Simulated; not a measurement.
# Nb12, PBE: a self-consistent calculation at fixed positions

Program: an electronic-structure code (development build), plane waves with its own PAW datasets. The cell is a slab in vacuum. It was generated, and needn't be a real material.

## Input

Lengths are in Å, energies in eV and positions fractional. Keys for the starting density, mixing and convergence are left out.

```yaml
crystal:
  lattice:
    - [2.937364, 0.0, 0.0]
    - [1.451252, 2.526617, 0.0]
    - [0.0, 0.0, 41.953699]
  atoms:
    - { symbol: Nb, position: [0.686792, 0.644378, 0.081705] }
    - { symbol: Nb, position: [0.674803, 0.680804, 0.191506] }
    - { symbol: Nb, position: [0.75947, 0.611962, 0.301618] }
    - { symbol: Nb, position: [0.759395, 0.6032, 0.40951] }
    - { symbol: Nb, position: [0.819207, 0.555804, 0.519345] }
    - { symbol: Nb, position: [0.872101, 0.52394, 0.630333] }
    - { symbol: Nb, position: [0.284967, 0.384855, 0.02719] }
    - { symbol: Nb, position: [0.435789, 0.253565, 0.138764] }
    - { symbol: Nb, position: [0.415607, 0.264999, 0.245726] }
    - { symbol: Nb, position: [0.467787, 0.262138, 0.357759] }
    - { symbol: Nb, position: [0.475462, 0.256661, 0.464686] }
    - { symbol: Nb, position: [0.509849, 0.200289, 0.572994] }
kpoints:
  mp_grid: { grid: [7, 7, 1], shift: [0.5, 0.0, 0.0] }
magnetization:
  spin_polarized: false
scf:
  occupations: { method: fermi_dirac }
  lower_state_search: "off"
hamiltonian:
  pseudopotentials: { kind: paw }
  xc: pbe
basis:
  ecutwfc: 420
```

## Result

- Free energy: -54620.6253 eV per cell, -4551.7188 eV per atom (its zero depends on the PAW datasets)
- Energy extrapolated to zero smearing: -54620.3384 eV per cell
- Valence electrons: 156
- k-points at the start of the run: 25
- Spin: not polarised

Electrons near each atom are the smooth valence density's integral over a sphere (radii in Å: Nb 1.40). The spheres may overlap, only waves up to 11 Å⁻¹ are summed, and the values aren't ionic charges.

| Atom | Electrons |
|---|---|
| Nb 1 | 11.58 |
| Nb 2 | 11.72 |
| Nb 3 | 11.58 |
| Nb 4 | 11.72 |
| Nb 5 | 11.67 |
| Nb 6 | 11.37 |
| Nb 7 | 11.44 |
| Nb 8 | 11.65 |
| Nb 9 | 11.63 |
| Nb 10 | 11.69 |
| Nb 11 | 11.63 |
| Nb 12 | 11.60 |

Long-wave Fourier components of the smooth valence density, as its integral over the cell times exp(-iG·r), in electrons:

| h k l | d, Å | Re | Im |
|---|---|---|---|
| 0 0 1 | 41.954 | -31.7 | -58.9 |
| 0 0 2 | 20.977 | 17.5 | -25.8 |
| 0 0 3 | 13.985 | -2.77 | -0.81 |
| 0 0 4 | 10.488 | -6.80 | -14.9 |
| 0 0 5 | 8.391 | 8.76 | -8.82 |
| 0 0 6 | 6.992 | -1.36 | -2.77 |
| 0 0 7 | 5.993 | -4.05 | -9.67 |
| 0 0 8 | 5.244 | 4.99 | -7.50 |
| 0 0 9 | 4.662 | -3.71 | -0.50 |
| 0 0 10 | 4.195 | -3.34 | -7.07 |
| 0 0 11 | 3.814 | 5.26 | -4.63 |
| 0 0 12 | 3.496 | -3.80 | 1.93 |
| 0 0 13 | 3.227 | 1.59 | -9.96 |
| 0 0 14 | 2.997 | 5.58 | -5.44 |

This state isn't known to be the ground state.
